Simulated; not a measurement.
# Eu4Ga4Ge4, r2SCAN: a self-consistent calculation at fixed positions

Program: an electronic-structure code (development build), plane waves with its own PAW datasets. The cell is strained, with displaced atoms. It was generated, and needn't be a real material.

## Input

Lengths are in Å, energies in eV and positions fractional. Keys for the starting density, mixing and convergence are left out.

```yaml
crystal:
  lattice:
    - [2.093683, 3.622644, 0.044521]
    - [-2.024564, 3.582739, 0.065085]
    - [-0.086995, 0.267703, 17.198759]
  atoms:
    - { symbol: Eu, position: [0.99104, 0.991216, 0.993063] }
    - { symbol: Eu, position: [0.031666, 0.000288, 0.518409] }
    - { symbol: Eu, position: [0.942654, 0.994203, 0.248527] }
    - { symbol: Eu, position: [0.013989, 0.026588, 0.753681] }
    - { symbol: Ga, position: [0.623553, 0.781158, 0.141363] }
    - { symbol: Ga, position: [0.290671, 0.329916, 0.650833] }
    - { symbol: Ga, position: [0.684041, 0.690971, 0.354013] }
    - { symbol: Ga, position: [0.467555, 0.253278, 0.841092] }
    - { symbol: Ge, position: [0.417917, 0.277417, 0.109299] }
    - { symbol: Ge, position: [0.660698, 0.746553, 0.600721] }
    - { symbol: Ge, position: [0.435999, 0.237427, 0.380407] }
    - { symbol: Ge, position: [0.61469, 0.673565, 0.897398] }
kpoints:
  mp_grid: { grid: [5, 5, 1], shift: [0.0, 0.0, 0.0] }
magnetization:
  spin_polarized: false
scf:
  occupations: { method: fermi_dirac }
  lower_state_search: standard
hamiltonian:
  pseudopotentials: { kind: paw }
  xc: r2scan
basis:
  ecutwfc: 500
```

## Result

- Free energy: -67464.7317 eV per cell, -5622.0610 eV per atom (its zero depends on the PAW datasets)
- Energy extrapolated to zero smearing: -67464.5034 eV per cell
- Valence electrons: 176
- k-points at the start of the run: 13
- Spin: not polarised

Electrons near each atom are the smooth valence density's integral over a sphere (radii in Å: Eu 1.40, Ga 1.40, Ge 1.40). The spheres may overlap, only waves up to 11 Å⁻¹ are summed, and the values aren't ionic charges.

| Atom | Electrons |
|---|---|
| Eu 1 | 14.79 |
| Eu 2 | 14.85 |
| Eu 3 | 14.86 |
| Eu 4 | 14.93 |
| Ga 5 | 12.93 |
| Ga 6 | 12.36 |
| Ga 7 | 12.61 |
| Ga 8 | 12.45 |
| Ge 9 | 13.74 |
| Ge 10 | 13.35 |
| Ge 11 | 13.40 |
| Ge 12 | 13.27 |

Long-wave Fourier components of the smooth valence density, as the integral over the cell of the density times exp(-iG·r), in electrons:

| h k l | d, Å | Re | Im |
|---|---|---|---|
| 0 0 1 | 17.192 | 0.89 | 1.98 |
| 0 0 2 | 8.596 | -4.06 | -2.10 |
| 0 0 3 | 5.731 | 0.95 | 4.86 |
| 0 0 4 | 4.298 | -27.5 | -10.1 |
| 1 0 0 | 3.605 | -13.0 | 12.6 |
| 1 1 0 | 3.601 | -1.66 | 7.86 |
| 1 1 1 | 3.546 | 14.9 | 8.45 |
| 0 1 0 | 3.545 | 31.0 | -1.58 |
| 1 0 1 | 3.533 | 4.59 | 8.80 |
| 1 0 -1 | 3.524 | -18.6 | -1.77 |
| 1 1 -1 | 3.503 | 2.87 | -2.99 |
| 0 1 1 | 3.489 | 7.38 | -4.15 |
| 0 1 -1 | 3.455 | -5.99 | 2.97 |
| 0 0 5 | 3.438 | 2.82 | 16.1 |

This state isn't known to be the ground state. Spin polarisation was switched off, and a magnetic state may lie much lower.
